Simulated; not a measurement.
# NdSe, r2SCAN: a self-consistent calculation at fixed positions

Program: an electronic-structure code (development build), plane waves with its own PAW datasets. The cell is a known structure type with other elements put in, at an estimated volume. It was generated, and needn't be a real material.

## Input

Lengths are in Å, energies in eV and positions fractional. Keys for the starting density, mixing and convergence are left out.

```yaml
crystal:
  lattice:
    - [0.0, 3.11513055, 3.11513055]
    - [3.11513055, 0.0, 3.11513055]
    - [3.11513055, 3.11513055, 0.0]
  atoms:
    - { symbol: Nd, position: [0.0, 0.0, 0.0], spin: 4.0 }
    - { symbol: Se, position: [0.5, 0.5, 0.5] }
kpoints:
  mp_grid: { grid: [5, 5, 5], shift: [0.0, 0.0, 0.0] }
magnetization:
  spin_polarized: true
scf:
  occupations: { method: fermi_dirac }
hamiltonian:
  pseudopotentials: { kind: paw }
  xc: r2scan
basis:
  ecutwfc: 500
```

## Result

- Free energy: -12828.1015 eV per cell, -6414.0507 eV per atom (its zero depends on the PAW datasets)
- Energy extrapolated to zero smearing: -12828.0659 eV per cell
- Valence electrons: 30
- k-points at the start of the run: 63 (the crystal's symmetry wasn't imposed)
- Spin: collinear
- Total spin moment of the cell: about 3.9 μB

Electrons near each atom are the smooth valence density's integral over a sphere (radii in Å: Nd 1.40, Se 1.40). The spheres may overlap, only waves up to 11 Å⁻¹ are summed, and the values aren't ionic charges. The spin moments are the program's own, from other spheres that don't overlap.

| Atom | Electrons | Spin moment, μB |
|---|---|---|
| Nd 1 | 11.57 | 3.66 |
| Se 2 | 15.14 | -0.04 |

Long-wave Fourier components of the smooth valence density, as its integral over the cell times exp(-iG·r), in electrons:

| h k l | d, Å | Re | Im |
|---|---|---|---|
| 0 1 0 | 3.597 | -4.12 | 0.00 |
| 1 0 0 | 3.597 | -4.11 | 0.00 |
| 0 0 1 | 3.597 | -4.11 | 0.00 |
| 1 1 1 | 3.597 | -4.11 | 0.00 |
| 1 1 0 | 3.115 | 18.2 | 0.00 |
| 0 1 1 | 3.115 | 18.2 | 0.00 |
| 1 0 1 | 3.115 | 18.2 | 0.00 |
| 1 -1 0 | 2.203 | 12.6 | 0.00 |
| 0 1 -1 | 2.203 | 12.6 | 0.00 |
| 1 0 -1 | 2.203 | 12.6 | 0.00 |
| 1 2 1 | 2.203 | 12.6 | 0.00 |
| 2 1 1 | 2.203 | 12.6 | 0.00 |
| 1 1 2 | 2.203 | 12.6 | 0.00 |
| 1 -1 1 | 1.879 | -4.37 | 0.00 |

This state isn't known to be the ground state. An open f shell has many self-consistent states, and a run often ends in a higher one.
